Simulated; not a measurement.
# O2Br2Bi2, BLYP: a self-consistent calculation at fixed positions

Program: an electronic-structure code (development build), plane waves with its own PAW datasets. The cell is strained, with displaced atoms. It was generated, and needn't be a real material.

## Input

Lengths are in Å, energies in eV and positions fractional. Keys for the starting density, mixing and convergence are left out.

```yaml
crystal:
  lattice:
    - [3.946501, 0.00372, 0.021245]
    - [0.00372, 3.958078, -0.016723]
    - [0.043822, -0.034494, 8.218727]
  atoms:
    - { symbol: O, position: [0.001547, 0.984197, 0.00623] }
    - { symbol: O, position: [0.51133, 0.514807, 0.997888] }
    - { symbol: Br, position: [0.005361, 0.490268, 0.649888] }
    - { symbol: Br, position: [0.486109, 0.002986, 0.359366] }
    - { symbol: Bi, position: [0.015979, 0.492302, 0.144555] }
    - { symbol: Bi, position: [0.499744, 0.985467, 0.851887] }
kpoints:
  mp_grid: { grid: [5, 5, 3], shift: [0.0, 0.5, 0.5] }
magnetization:
  spin_polarized: false
scf:
  occupations: { method: gaussian, width: 0.0261 }
  lower_state_search: "off"
hamiltonian:
  pseudopotentials: { kind: paw }
  xc: blyp
basis:
  ecutwfc: 420
```

## Result

- Free energy: -31580.1556 eV per cell, -5263.3593 eV per atom (its zero depends on the PAW datasets)
- Energy extrapolated to zero smearing: -31580.1556 eV per cell
- Valence electrons: 56
- k-points at the start of the run: 38
- Spin: not polarised

Electrons near each atom are the smooth valence density's integral over a sphere (radii in Å: O 0.95, Br 1.40, Bi 1.40). The spheres may overlap, only waves up to 11 Å⁻¹ are summed, and the values aren't ionic charges.

| Atom | Electrons |
|---|---|
| O 1 | 5.69 |
| O 2 | 5.69 |
| Br 3 | 6.06 |
| Br 4 | 6.06 |
| Bi 5 | 12.63 |
| Bi 6 | 12.61 |

Long-wave Fourier components of the smooth valence density, as its integral over the cell times exp(-iG·r), in electrons:

| h k l | d, Å | Re | Im |
|---|---|---|---|
| 0 0 1 | 8.218 | 20.1 | 0.23 |
| 0 0 2 | 4.109 | 2.68 | -0.23 |
| 0 1 0 | 3.958 | -0.02 | 1.06 |
| 1 0 0 | 3.946 | -0.03 | -1.19 |
| 0 1 -1 | 3.578 | 0.49 | -6.91 |
| 1 0 1 | 3.572 | -0.56 | -8.77 |
| 0 1 1 | 3.554 | -1.23 | 9.58 |
| 1 0 -1 | 3.543 | 1.18 | 8.78 |
| 0 1 -2 | 2.863 | 1.03 | -18.1 |
| 1 0 2 | 2.862 | -0.55 | -19.3 |
| 0 1 2 | 2.839 | -1.08 | 19.5 |
| 1 0 -2 | 2.831 | 0.60 | 20.1 |
| 1 1 0 | 2.797 | -10.9 | -0.85 |
| 1 -1 0 | 2.792 | -10.7 | 1.31 |

This state isn't known to be the ground state.
